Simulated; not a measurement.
# AlLiSi, HSE06: a self-consistent calculation at fixed positions

Program: an electronic-structure code (development build), plane waves with its own PAW datasets. The cell matches entry 8103924 of the Crystallography Open Database, at 1.025 times its volume per atom.

## Input

Lengths are in Å, energies in eV and positions fractional. Keys for the starting density, mixing and convergence are left out.

```yaml
crystal:
  lattice:
    - [0.0, 2.989662, 2.989662]
    - [2.989662, 0.0, 2.989662]
    - [2.989662, 2.989662, 0.0]
  atoms:
    - { symbol: Al, position: [0.0, 0.0, 0.0] }
    - { symbol: Li, position: [0.5, 0.5, 0.5] }
    - { symbol: Si, position: [0.25, 0.25, 0.25] }
kpoints:
  mp_grid: { grid: [3, 3, 3], shift: [0, 0, 0] }
magnetization:
  spin_polarized: false
scf:
  occupations: { method: fermi_dirac, width: 0.1452 }
hamiltonian:
  pseudopotentials: { kind: paw }
  xc: hse06
basis:
  ecutwfc: 420
```

## Result

The hybrid ran on the mesh above. Its free energy and density were then corrected to a 5×5×5 mesh, by adding the change that a PBE run showed between the two meshes.

- Free energy: -1379.5940 eV per cell, -459.8647 eV per atom (its zero depends on the PAW datasets)
- Valence electrons: 10
- k-points at the start of the run: 4
- Spin: not polarised

Electrons near each atom are the smooth valence density's integral over a sphere (radii in Å: Al 1.40, Li 1.40, Si 1.40). The spheres may overlap, only waves up to 11 Å⁻¹ are summed, and the values aren't ionic charges.

| Atom | Electrons |
|---|---|
| Al 1 | 2.04 |
| Li 2 | 2.87 |
| Si 3 | 3.43 |

Long-wave Fourier components of the smooth valence density, as its integral over the cell times exp(-iG·r), in electrons:

| h k l | d, Å | Re | Im |
|---|---|---|---|
| 0 0 1 | 3.452 | -1.19 | -1.60 |
| 0 1 0 | 3.452 | -1.19 | -1.60 |
| 1 0 0 | 3.452 | -1.19 | -1.60 |
| 1 1 1 | 3.452 | -1.19 | 1.60 |
| 0 1 1 | 2.990 | 1.20 | 0.00 |
| 1 0 1 | 2.990 | 1.20 | 0.00 |
| 1 1 0 | 2.990 | 1.20 | 0.00 |
| 0 1 -1 | 2.114 | 1.51 | 0.00 |
| 1 0 -1 | 2.114 | 1.51 | 0.00 |
| 1 1 2 | 2.114 | 1.51 | 0.00 |
| 1 2 1 | 2.114 | 1.51 | 0.00 |
| 1 -1 0 | 2.114 | 1.51 | 0.00 |
| 2 1 1 | 2.114 | 1.51 | 0.00 |
| 0 1 2 | 1.803 | -1.60 | -0.21 |

This state isn't known to be the ground state.
